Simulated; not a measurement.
# Bi2Se2, r2SCAN: a self-consistent calculation at fixed positions

Program: an electronic-structure code (development build), plane waves with its own PAW datasets. The cell is a crystal's, with a point defect. It was generated, and needn't be a real material.

## Input

Lengths are in Å, energies in eV and positions fractional. Keys for the starting density, mixing and convergence are left out.

```yaml
crystal:
  lattice:
    - [3.115023, 2.998891, 0.056503]
    - [3.059749, -2.9406, 0.008107]
    - [0.883459, -0.131456, -17.438408]
  atoms:
    - { symbol: Bi, position: [0.727015, 0.721452, 0.588763] }
    - { symbol: Se, position: [0.267894, 0.306607, 0.402663] }
    - { symbol: Bi, position: [0.256158, 0.267581, 0.563912] }
    - { symbol: Se, position: [0.752959, 0.753755, 0.426415] }
kpoints:
  mp_grid: { grid: [4, 4, 1], shift: [0.0, 0.0, 0.5] }
magnetization:
  spin_polarized: false
scf:
  occupations: { method: methfessel_paxton, width: 0.0115 }
  lower_state_search: "off"
hamiltonian:
  pseudopotentials: { kind: paw }
  xc: r2scan
basis:
  ecutwfc: 500
```

## Result

- Free energy: -35776.7029 eV per cell, -8944.1757 eV per atom (its zero depends on the PAW datasets)
- Energy extrapolated to zero smearing: -35776.7029 eV per cell
- Valence electrons: 62
- k-points at the start of the run: 10
- Spin: not polarised

Electrons near each atom are the smooth valence density's integral over a sphere (radii in Å: Bi 1.40, Se 1.40). The spheres may overlap, only waves up to 11 Å⁻¹ are summed, and the values aren't ionic charges.

| Atom | Electrons |
|---|---|
| Bi 1 | 12.89 |
| Se 2 | 14.70 |
| Bi 3 | 12.88 |
| Se 4 | 14.71 |

Long-wave Fourier components of the smooth valence density, as its integral over the cell times exp(-iG·r), in electrons:

| h k l | d, Å | Re | Im |
|---|---|---|---|
| 0 0 1 | 17.445 | -53.0 | -2.68 |
| 0 0 2 | 8.723 | 29.8 | 4.24 |
| 0 0 3 | 5.815 | -2.05 | -3.91 |
| 0 0 4 | 4.361 | -20.6 | 1.69 |
| 1 0 0 | 4.321 | -3.15 | 0.00 |
| 0 1 0 | 4.237 | -7.19 | 0.72 |
| 1 0 1 | 4.210 | -0.40 | -0.46 |
| 1 0 -1 | 4.178 | 5.59 | 0.01 |
| 0 1 1 | 4.155 | 3.42 | 0.16 |
| 0 1 -1 | 4.081 | 8.46 | -1.78 |
| 1 0 2 | 3.897 | 2.17 | 1.16 |
| 0 1 2 | 3.871 | -0.12 | -0.45 |
| 1 0 -2 | 3.846 | -4.59 | 0.28 |
| 0 1 -2 | 3.754 | -5.45 | 2.41 |

This state isn't known to be the ground state.
